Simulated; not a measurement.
# Zn2P2Ba2, PBE +U: a self-consistent calculation at fixed positions

Program: an electronic-structure code (development build), plane waves with its own PAW datasets. The cell is a known structure type with other elements put in, at an estimated volume. It was generated, and needn't be a real material.

## Input

Lengths are in Å, energies in eV and positions fractional. Keys for the starting density, mixing and convergence are left out.

```yaml
crystal:
  lattice:
    - [4.466778, 0.0, 0.0]
    - [-2.233389, 3.868345, 0.0]
    - [0.0, 0.0, 9.045203]
  atoms:
    - { symbol: Zn, position: [0.3333, 0.6667, 0.75] }
    - { symbol: Zn, position: [0.6666, 0.3333, 0.25] }
    - { symbol: P, position: [0.3333, 0.6667, 0.25] }
    - { symbol: P, position: [0.6666, 0.3333, 0.75] }
    - { symbol: Ba, position: [0.0, 0.0, 0.0] }
    - { symbol: Ba, position: [0.0, 0.0, 0.5] }
kpoints:
  mp_grid: { grid: [5, 5, 2], shift: [0.0, 0.0, 0.0] }
magnetization:
  spin_polarized: false
scf:
  occupations: { method: methfessel_paxton, width: 0.107 }
  lower_state_search: "off"
hamiltonian:
  pseudopotentials: { kind: paw }
  xc: pbe
  hubbard:
    projectors: all-electron-ortho-atomic
    sites: [{ species: P, l: p, u_eff: 3.94 }]
basis:
  ecutwfc: 420
```

## Result

- Free energy: -20048.4307 eV per cell, -3341.4051 eV per atom (its zero depends on the PAW datasets)
- Energy extrapolated to zero smearing: -20048.4287 eV per cell
- Valence electrons: 54
- k-points at the start of the run: 18
- Spin: not polarised

Electrons near each atom are the smooth valence density's integral over a sphere (radii in Å: Zn 1.40, P 1.39, Ba 1.40). The spheres may overlap, only waves up to 11 Å⁻¹ are summed, and the values aren't ionic charges.

| Atom | Electrons |
|---|---|
| Zn 1 | 11.16 |
| Zn 2 | 11.16 |
| P 3 | 4.47 |
| P 4 | 4.47 |
| Ba 5 | 7.35 |
| Ba 6 | 7.35 |

Eigenvalues of the Hubbard occupation matrices (for one spin):

- P 3 3p: 0.76 0.76 0.87
- P 4 3p: 0.76 0.76 0.87

Long-wave Fourier components of the smooth valence density, as its integral over the cell times exp(-iG·r), in electrons:

| h k l | d, Å | Re | Im |
|---|---|---|---|
| 0 0 2 | 4.523 | -14.9 | 0.00 |
| 0 1 0 | 3.868 | -2.34 | 0.00 |
| 1 0 0 | 3.868 | -2.34 | 0.00 |
| 1 -1 0 | 3.868 | -2.34 | 0.00 |
| 0 1 1 | 3.557 | -11.4 | 0.00 |
| 0 1 -1 | 3.557 | 11.4 | 0.00 |
| 1 0 1 | 3.557 | 11.4 | 0.00 |
| 1 0 -1 | 3.557 | -11.4 | 0.00 |
| 1 -1 1 | 3.557 | -11.4 | 0.00 |
| 1 -1 -1 | 3.557 | 11.4 | 0.00 |
| 0 1 2 | 2.940 | 16.6 | 0.00 |
| 0 1 -2 | 2.940 | 16.6 | 0.00 |
| 1 0 2 | 2.940 | 16.6 | 0.00 |
| 1 0 -2 | 2.940 | 16.6 | 0.00 |

This state isn't known to be the ground state.
